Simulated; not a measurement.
# V2Cl2O2, a composed functional: a self-consistent calculation at fixed positions

Program: an electronic-structure code (development build), plane waves with its own PAW datasets. The cell is strained, with displaced atoms. It was generated, and needn't be a real material.

## Input

Lengths are in Å, energies in eV and positions fractional. Keys for the starting density, mixing and convergence are left out.

```yaml
crystal:
  lattice:
    - [3.825939, -0.021475, 0.142872]
    - [-0.018748, 3.078949, 0.035413]
    - [0.298974, 0.084884, 7.877576]
  atoms:
    - { symbol: V, position: [0.982546, 0.501598, 0.103656], spin: 2.0 }
    - { symbol: V, position: [0.509057, 0.978201, 0.877673], spin: -2.0 }
    - { symbol: Cl, position: [0.021641, 0.019406, 0.329471], spin: 0.0 }
    - { symbol: Cl, position: [0.512387, 0.490291, 0.677775], spin: 0.0 }
    - { symbol: O, position: [0.981872, 0.986787, 0.963527], spin: 0.0 }
    - { symbol: O, position: [0.516184, 0.491408, 0.038689], spin: 0.0 }
kpoints:
  mp_grid: { grid: [5, 6, 3], shift: [0, 0, 0] }
magnetization:
  spin_polarized: true
scf:
  occupations: { method: fermi_dirac }
hamiltonian:
  pseudopotentials: { kind: paw }
  xc:
    exchange: pbe
    correlation: pbe
    exx: [{ coeff: 0.349, omega: 1.106 }, { coeff: 0.044 }]
basis:
  ecutwfc: 420
```

## Result

- Free energy: -9123.4923 eV per cell, -1520.5821 eV per atom (its zero depends on the PAW datasets)
- Energy extrapolated to zero smearing: -9123.4916 eV per cell
- Valence electrons: 52
- k-points at the start of the run: 46
- Spin: collinear
- Total spin moment of the cell: about 0.0 μB

Electrons near each atom are the smooth valence density's integral over a sphere (radii in Å: V 1.40, Cl 1.28, O 0.95). The spheres may overlap, only waves up to 11 Å⁻¹ are summed, and the values aren't ionic charges. The spin moments are the program's own, from other spheres that don't overlap.

| Atom | Electrons | Spin moment, μB |
|---|---|---|
| V 1 | 13.11 | 1.39 |
| V 2 | 12.93 | -1.45 |
| Cl 3 | 6.32 | 0.01 |
| Cl 4 | 6.42 | -0.01 |
| O 5 | 5.90 | 0.03 |
| O 6 | 5.86 | -0.02 |

Long-wave Fourier components of the smooth valence density, as its integral over the cell times exp(-iG·r), in electrons:

| h k l | d, Å | Re | Im |
|---|---|---|---|
| 0 0 1 | 7.859 | 23.4 | 1.05 |
| 0 0 2 | 3.930 | 6.55 | 0.54 |
| 1 0 0 | 3.817 | -0.10 | 2.39 |
| 1 0 1 | 3.540 | -0.09 | -14.9 |
| 1 0 -1 | 3.336 | 1.00 | 18.6 |
| 0 1 0 | 3.078 | -0.12 | 0.68 |
| 0 1 1 | 2.889 | -1.84 | 7.71 |
| 1 0 2 | 2.848 | 3.10 | -5.37 |
| 0 1 -1 | 2.844 | 0.22 | -5.22 |
| 1 0 -2 | 2.640 | 1.20 | 7.58 |
| 0 0 3 | 2.620 | 3.99 | -1.92 |
| 0 1 2 | 2.451 | -2.38 | 21.6 |
| 1 -1 0 | 2.412 | -1.40 | -0.31 |
| 0 1 -2 | 2.397 | -0.39 | -20.2 |

This state isn't known to be the ground state.
